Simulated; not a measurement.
# LuBi2O3Br, PBE: a self-consistent calculation at fixed positions

Program: an electronic-structure code (development build), plane waves with its own PAW datasets. The cell is a crystal's, with a point defect. It was generated, and needn't be a real material.

## Input

Lengths are in Å, energies in eV and positions fractional. Keys for the starting density, mixing and convergence are left out.

```yaml
crystal:
  lattice:
    - [3.811163, -0.013745, 0.010559]
    - [-0.013745, 3.839102, -0.008595]
    - [0.025071, -0.020408, 9.045552]
  atoms:
    - { symbol: Lu, position: [0.021697, 0.000916, 0.998447] }
    - { symbol: Bi, position: [0.520737, 0.515008, 0.748445] }
    - { symbol: Bi, position: [0.503976, 0.524133, 0.274998] }
    - { symbol: O, position: [0.489563, 0.001876, 0.846076] }
    - { symbol: O, position: [0.962303, 0.500126, 0.867269] }
    - { symbol: O, position: [0.482401, 0.007855, 0.150213] }
    - { symbol: Br, position: [0.008359, 0.986604, 0.512424] }
kpoints:
  mp_grid: { grid: [5, 5, 2], shift: [0.5, 0.5, 0.5] }
magnetization:
  spin_polarized: false
scf:
  occupations: { method: gaussian, width: 0.022 }
  lower_state_search: "off"
hamiltonian:
  pseudopotentials: { kind: paw }
  xc: pbe
basis:
  ecutwfc: 420
```

## Result

- Free energy: -44014.3523 eV per cell, -6287.7646 eV per atom (its zero depends on the PAW datasets)
- Energy extrapolated to zero smearing: -44014.3514 eV per cell
- Valence electrons: 80
- k-points at the start of the run: 25
- Spin: not polarised

Electrons near each atom are the smooth valence density's integral over a sphere (radii in Å: Lu 1.40, Bi 1.40, O 0.95, Br 1.40). The spheres may overlap, only waves up to 11 Å⁻¹ are summed, and the values aren't ionic charges.

| Atom | Electrons |
|---|---|
| Lu 1 | 22.95 |
| Bi 2 | 13.01 |
| Bi 3 | 12.75 |
| O 4 | 5.80 |
| O 5 | 5.80 |
| O 6 | 5.69 |
| Br 7 | 6.07 |

Long-wave Fourier components of the smooth valence density, as its integral over the cell times exp(-iG·r), in electrons:

| h k l | d, Å | Re | Im |
|---|---|---|---|
| 0 0 1 | 9.045 | 25.6 | 5.22 |
| 0 0 2 | 4.523 | 0.11 | 7.96 |
| 0 1 0 | 3.839 | 9.13 | 2.31 |
| 1 0 0 | 3.811 | -1.13 | -1.08 |
| 0 1 -1 | 3.540 | 18.6 | 2.24 |
| 0 1 1 | 3.528 | 19.3 | -3.87 |
| 1 0 1 | 3.519 | 12.0 | 1.70 |
| 1 0 -1 | 3.505 | 15.8 | -5.87 |
| 0 0 3 | 3.015 | 5.90 | 2.79 |
| 0 1 -2 | 2.933 | 32.6 | 5.09 |
| 1 0 2 | 2.922 | 35.5 | -1.30 |
| 0 1 2 | 2.920 | 31.5 | -8.24 |
| 1 0 -2 | 2.906 | 37.8 | -5.47 |
| 1 -1 0 | 2.714 | 19.7 | -3.80 |

This state isn't known to be the ground state.
